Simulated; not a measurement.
# Ba2Ti2S2O2, PBEsol +U: a self-consistent calculation at fixed positions

Program: an electronic-structure code (development build), plane waves with its own PAW datasets. The cell is a known structure type with other elements put in, at an estimated volume. It was generated, and needn't be a real material.

## Input

Lengths are in Å, energies in eV and positions fractional. Keys for the starting density, mixing and convergence are left out.

```yaml
crystal:
  lattice:
    - [3.964143, 0.0, 0.0]
    - [1.982072, -6.430689, 0.0]
    - [0.0, 0.0, -6.120963]
  atoms:
    - { symbol: Ba, position: [0.39205, 0.2159, 0.75] }
    - { symbol: Ba, position: [0.60795, 0.7841, 0.25] }
    - { symbol: Ti, position: [0.09778, 0.80444, 0.75] }
    - { symbol: Ti, position: [0.90222, 0.19556, 0.25] }
    - { symbol: S, position: [0.69394, 0.61212, 0.75] }
    - { symbol: S, position: [0.30606, 0.38788, 0.25] }
    - { symbol: O, position: [0.0, 0.0, 0.0] }
    - { symbol: O, position: [0.0, 0.0, 0.5] }
kpoints:
  mp_grid: { grid: [5, 3, 3], shift: [0.5, 0.0, 0.0] }
magnetization:
  spin_polarized: true
scf:
  occupations: { method: fermi_dirac, width: 0.0651 }
hamiltonian:
  pseudopotentials: { kind: paw }
  xc: pbesol
  hubbard:
    projectors: all-electron-ortho-atomic
    sites:
      - { species: Ti, l: d, u_eff: 3.03 }
      - { species: S, l: p, u_eff: 0.0 }
    v: [{ species: [Ti, S], l: [d, p], v: 1.16, r_cut: 2.804 }]
basis:
  ecutwfc: 420
```

## Result

- Free energy: -19571.6623 eV per cell, -2446.4578 eV per atom (its zero depends on the PAW datasets)
- Energy extrapolated to zero smearing: -19571.6559 eV per cell
- Valence electrons: 68
- k-points at the start of the run: 16
- Spin: collinear
- Total spin moment of the cell: about 4.0 μB

Electrons near each atom are the smooth valence density's integral over a sphere (radii in Å: Ba 1.40, Ti 1.40, S 1.32, O 0.95). The spheres may overlap, only waves up to 11 Å⁻¹ are summed, and the values aren't ionic charges. The spin moments are the program's own, from other spheres that don't overlap.

| Atom | Electrons | Spin moment, μB |
|---|---|---|
| Ba 1 | 7.41 | 0.06 |
| Ba 2 | 7.41 | 0.06 |
| Ti 3 | 11.44 | 1.02 |
| Ti 4 | 11.44 | 1.02 |
| S 5 | 5.49 | -0.01 |
| S 6 | 5.49 | -0.01 |
| O 7 | 5.69 | -0.04 |
| O 8 | 5.69 | -0.04 |

Long-wave Fourier components of the smooth valence density, as its integral over the cell times exp(-iG·r), in electrons:

| h k l | d, Å | Re | Im |
|---|---|---|---|
| 0 1 0 | 6.431 | 13.8 | 0.00 |
| 0 1 1 | 4.434 | -11.6 | 0.00 |
| 0 1 -1 | 4.434 | 11.6 | 0.00 |
| 1 0 0 | 3.788 | 13.9 | 0.00 |
| 1 1 0 | 3.788 | 13.9 | 0.00 |
| 1 0 1 | 3.221 | 8.14 | 0.00 |
| 1 0 -1 | 3.221 | -8.14 | 0.00 |
| 1 1 1 | 3.221 | -8.14 | 0.00 |
| 1 1 -1 | 3.221 | 8.14 | 0.00 |
| 0 2 0 | 3.215 | -8.65 | 0.00 |
| 0 0 2 | 3.061 | -18.4 | 0.00 |
| 1 2 0 | 2.911 | 12.4 | 0.00 |
| 1 -1 0 | 2.911 | 12.4 | 0.00 |
| 0 2 1 | 2.846 | -1.50 | 0.00 |

This state isn't known to be the ground state.
